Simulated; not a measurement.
# F8Cr2Co2, a composed functional: a self-consistent calculation at fixed positions

Program: an electronic-structure code (development build), plane waves with its own PAW datasets. The cell is a known structure type with other elements put in, then strained and with its atoms displaced. It was generated, and needn't be a real material.

## Input

Lengths are in Å, energies in eV and positions fractional. Keys for the starting density, mixing and convergence are left out.

```yaml
crystal:
  lattice:
    - [4.760632, 0.021976, 0.065038]
    - [0.026764, 5.912461, 0.023493]
    - [0.068961, 0.020454, 5.077559]
  atoms:
    - { symbol: F, position: [0.198582, 0.37178, 0.434537] }
    - { symbol: F, position: [0.768934, 0.377102, 0.08233] }
    - { symbol: F, position: [0.749167, 0.613089, 0.635268] }
    - { symbol: F, position: [0.242524, 0.603634, 0.927691] }
    - { symbol: Cr, position: [0.980061, 0.178277, 0.227905] }
    - { symbol: Cr, position: [0.017393, 0.828023, 0.764522] }
    - { symbol: F, position: [0.229835, 0.137393, 0.936541] }
    - { symbol: F, position: [0.808916, 0.06262, 0.525326] }
    - { symbol: F, position: [0.73334, 0.899737, 0.069009] }
    - { symbol: F, position: [0.22006, 0.903934, 0.422436] }
    - { symbol: Co, position: [0.483388, 0.698431, 0.25678] }
    - { symbol: Co, position: [0.469939, 0.310337, 0.747227] }
kpoints:
  mp_grid: { grid: [4, 3, 4], shift: [0.0, 0.0, 0.0] }
magnetization:
  spin_polarized: false
scf:
  occupations: { method: fermi_dirac, width: 0.0786 }
  lower_state_search: "off"
hamiltonian:
  pseudopotentials: { kind: paw }
  xc:
    exchange: { pbe: { weight: 1.0, kappa: 0.634, mu: 0.1711 } }
    correlation: pbesol
basis:
  ecutwfc: 420
```

## Result

- Free energy: -23380.6688 eV per cell, -1948.3891 eV per atom (its zero depends on the PAW datasets)
- Energy extrapolated to zero smearing: -23380.4189 eV per cell
- Valence electrons: 118
- k-points at the start of the run: 26
- Spin: not polarised

Electrons near each atom are the smooth valence density's integral over a sphere (radii in Å: F 0.96, Cr 1.40, Co 1.39). The spheres may overlap, only waves up to 11 Å⁻¹ are summed, and the values aren't ionic charges.

| Atom | Electrons |
|---|---|
| F 1 | 6.69 |
| F 2 | 6.74 |
| F 3 | 6.66 |
| F 4 | 6.69 |
| Cr 5 | 14.66 |
| Cr 6 | 13.59 |
| F 7 | 6.78 |
| F 8 | 6.73 |
| F 9 | 6.71 |
| F 10 | 6.72 |
| Co 11 | 16.42 |
| Co 12 | 16.51 |

Long-wave Fourier components of the smooth valence density, as its integral over the cell times exp(-iG·r), in electrons:

| h k l | d, Å | Re | Im |
|---|---|---|---|
| 0 1 0 | 5.912 | 1.97 | -0.84 |
| 0 0 1 | 5.076 | 2.69 | -0.19 |
| 1 0 0 | 4.759 | 0.35 | -4.11 |
| 0 1 1 | 3.866 | 2.44 | -5.56 |
| 0 1 -1 | 3.837 | -5.80 | 2.56 |
| 1 1 0 | 3.724 | 17.9 | -0.80 |
| 1 -1 0 | 3.691 | 21.1 | 6.03 |
| 1 0 1 | 3.520 | 2.74 | 0.42 |
| 1 0 -1 | 3.426 | -4.02 | 1.18 |
| 1 1 1 | 3.041 | -38.9 | -4.48 |
| 1 -1 1 | 3.009 | 39.3 | 8.14 |
| 1 1 -1 | 2.966 | 37.7 | 4.91 |
| 1 -1 -1 | 2.962 | -43.6 | -8.62 |
| 0 2 0 | 2.956 | -21.2 | 2.78 |

This state isn't known to be the ground state.
